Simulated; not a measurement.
# Te4Cu2Cr2, r2SCAN with spin-orbit coupling: a self-consistent calculation at fixed positions

Program: an electronic-structure code (development build), plane waves with its own PAW datasets. The cell is a known structure type with other elements put in, at an estimated volume. It was generated, and needn't be a real material.

## Input

Lengths are in Å, energies in eV and positions fractional. Keys for the starting density, mixing and convergence are left out.

```yaml
crystal:
  lattice:
    - [0.0, 5.936819, 0.0]
    - [5.936819, 0.0, 0.0]
    - [2.96841, 2.96841, -5.863305]
  atoms:
    - { symbol: Te, position: [0.375, 0.375, 0.75] }
    - { symbol: Te, position: [0.625, 0.125, 0.25] }
    - { symbol: Te, position: [0.875, 0.875, 0.75] }
    - { symbol: Te, position: [0.125, 0.625, 0.25] }
    - { symbol: Cu, position: [0.0, 0.0, 0.0] }
    - { symbol: Cu, position: [0.75, 0.25, 0.5] }
    - { symbol: Cr, position: [0.5, 0.5, 0.0] }
    - { symbol: Cr, position: [0.25, 0.75, 0.5] }
kpoints:
  mp_grid: { grid: [4, 4, 3], shift: [0.5, 0.5, 0.5] }
magnetization:
  noncollinear: true
  spin_orbit: true
scf:
  occupations: { method: methfessel_paxton, width: 0.2541 }
hamiltonian:
  pseudopotentials: { kind: paw_fr }
  xc: r2scan
basis:
  ecutwfc: 500
```

## Result

- Free energy: -47953.6095 eV per cell, -5994.2012 eV per atom (its zero depends on the PAW datasets)
- Energy extrapolated to zero smearing: -47953.5991 eV per cell
- Valence electrons: 130
- k-points at the start of the run: 16
- Spin: spinor wavefunctions, with every site's spin moment under 0.01 μB

Electrons near each atom are the smooth valence density's integral over a sphere (radii in Å: Te 1.40, Cu 1.40, Cr 1.40). The spheres may overlap, only waves up to 11 Å⁻¹ are summed, and the values aren't ionic charges.

| Atom | Electrons |
|---|---|
| Te 1 | 14.33 |
| Te 2 | 14.33 |
| Te 3 | 14.33 |
| Te 4 | 14.33 |
| Cu 5 | 18.58 |
| Cu 6 | 18.58 |
| Cr 7 | 13.33 |
| Cr 8 | 13.33 |

Long-wave Fourier components of the smooth valence density, as its integral over the cell times exp(-iG·r), in electrons:

| h k l | d, Å | Re | Im |
|---|---|---|---|
| 0 1 0 | 5.297 | 5.20 | -5.20 |
| 0 1 1 | 5.297 | 5.20 | 5.20 |
| 1 0 0 | 5.297 | 5.20 | 5.20 |
| 1 0 1 | 5.297 | 5.20 | -5.20 |
| 1 1 0 | 3.413 | 50.9 | 41.7 |
| 1 1 2 | 3.413 | 50.9 | -41.7 |
| 1 -1 1 | 3.413 | 50.9 | 41.7 |
| 1 -1 -1 | 3.413 | 50.9 | -41.7 |
| 0 1 2 | 3.265 | 5.24 | -5.24 |
| 0 1 -1 | 3.265 | 5.24 | 5.24 |
| 1 0 2 | 3.265 | 5.24 | 5.24 |
| 1 0 -1 | 3.265 | 5.24 | -5.24 |
| 0 2 1 | 2.968 | 10.4 | 0.00 |
| 2 0 1 | 2.968 | 10.4 | 0.00 |

A later search on this cell and these settings reached a state 441 meV per atom lower, so the state above isn't the ground state.
